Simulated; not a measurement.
# O4Sn2Ga2, PBEsol with spin-orbit coupling: a self-consistent calculation at fixed positions

Program: an electronic-structure code (development build), plane waves with its own PAW datasets. The cell is a known structure type with other elements put in, at an estimated volume. It was generated, and needn't be a real material.

## Input

Lengths are in Å, energies in eV and positions fractional. Keys for the starting density, mixing and convergence are left out.

```yaml
crystal:
  lattice:
    - [3.15575, 0.0, 0.0]
    - [-1.577875, 2.732963, 0.0]
    - [0.0, 0.0, 12.879992]
  atoms:
    - { symbol: O, position: [0.3333, 0.6667, 0.0804] }
    - { symbol: O, position: [0.6666, 0.3333, 0.5804] }
    - { symbol: O, position: [0.3333, 0.6667, 0.4196] }
    - { symbol: O, position: [0.6667, 0.3334, 0.9196] }
    - { symbol: Sn, position: [0.3333, 0.6667, 0.25] }
    - { symbol: Sn, position: [0.6666, 0.3333, 0.75] }
    - { symbol: Ga, position: [0.0, 0.0, 0.0] }
    - { symbol: Ga, position: [0.0, 0.0, 0.5] }
kpoints:
  mp_grid: { grid: [7, 7, 2], shift: [0.0, 0.0, 0.5] }
magnetization:
  noncollinear: true
  spin_orbit: true
scf:
  occupations: { method: fermi_dirac }
hamiltonian:
  pseudopotentials: { kind: paw_fr }
  xc: pbesol
basis:
  ecutwfc: 420
```

## Result

- Free energy: -21634.4681 eV per cell, -2704.3085 eV per atom (its zero depends on the PAW datasets)
- Energy extrapolated to zero smearing: -21634.4306 eV per cell
- Valence electrons: 78
- k-points at the start of the run: 49
- Spin: spinor wavefunctions, with every site's spin moment under 0.01 μB

Electrons near each atom are the smooth valence density's integral over a sphere (radii in Å: O 0.95, Sn 1.40, Ga 1.40). The spheres may overlap, only waves up to 11 Å⁻¹ are summed, and the values aren't ionic charges.

| Atom | Electrons |
|---|---|
| O 1 | 5.66 |
| O 2 | 5.66 |
| O 3 | 5.66 |
| O 4 | 5.66 |
| Sn 5 | 12.29 |
| Sn 6 | 12.29 |
| Ga 7 | 12.33 |
| Ga 8 | 12.33 |

Long-wave Fourier components of the smooth valence density, as its integral over the cell times exp(-iG·r), in electrons:

| h k l | d, Å | Re | Im |
|---|---|---|---|
| 0 0 2 | 6.440 | 11.1 | 0.00 |
| 0 0 4 | 3.220 | 28.0 | 0.00 |
| 0 1 0 | 2.733 | 1.29 | 0.00 |
| 1 0 0 | 2.733 | 1.28 | 0.00 |
| 1 -1 0 | 2.733 | 1.28 | 0.00 |
| 0 1 1 | 2.673 | 19.5 | 0.00 |
| 0 1 -1 | 2.673 | -19.5 | 0.00 |
| 1 0 1 | 2.673 | -19.5 | 0.00 |
| 1 0 -1 | 2.673 | 19.5 | 0.01 |
| 1 -1 1 | 2.673 | 19.5 | 0.01 |
| 1 -1 -1 | 2.673 | -19.5 | -0.01 |
| 0 1 2 | 2.516 | 19.0 | 0.00 |
| 0 1 -2 | 2.516 | 19.0 | 0.00 |
| 1 0 2 | 2.516 | 19.0 | 0.00 |

This state isn't known to be the ground state.
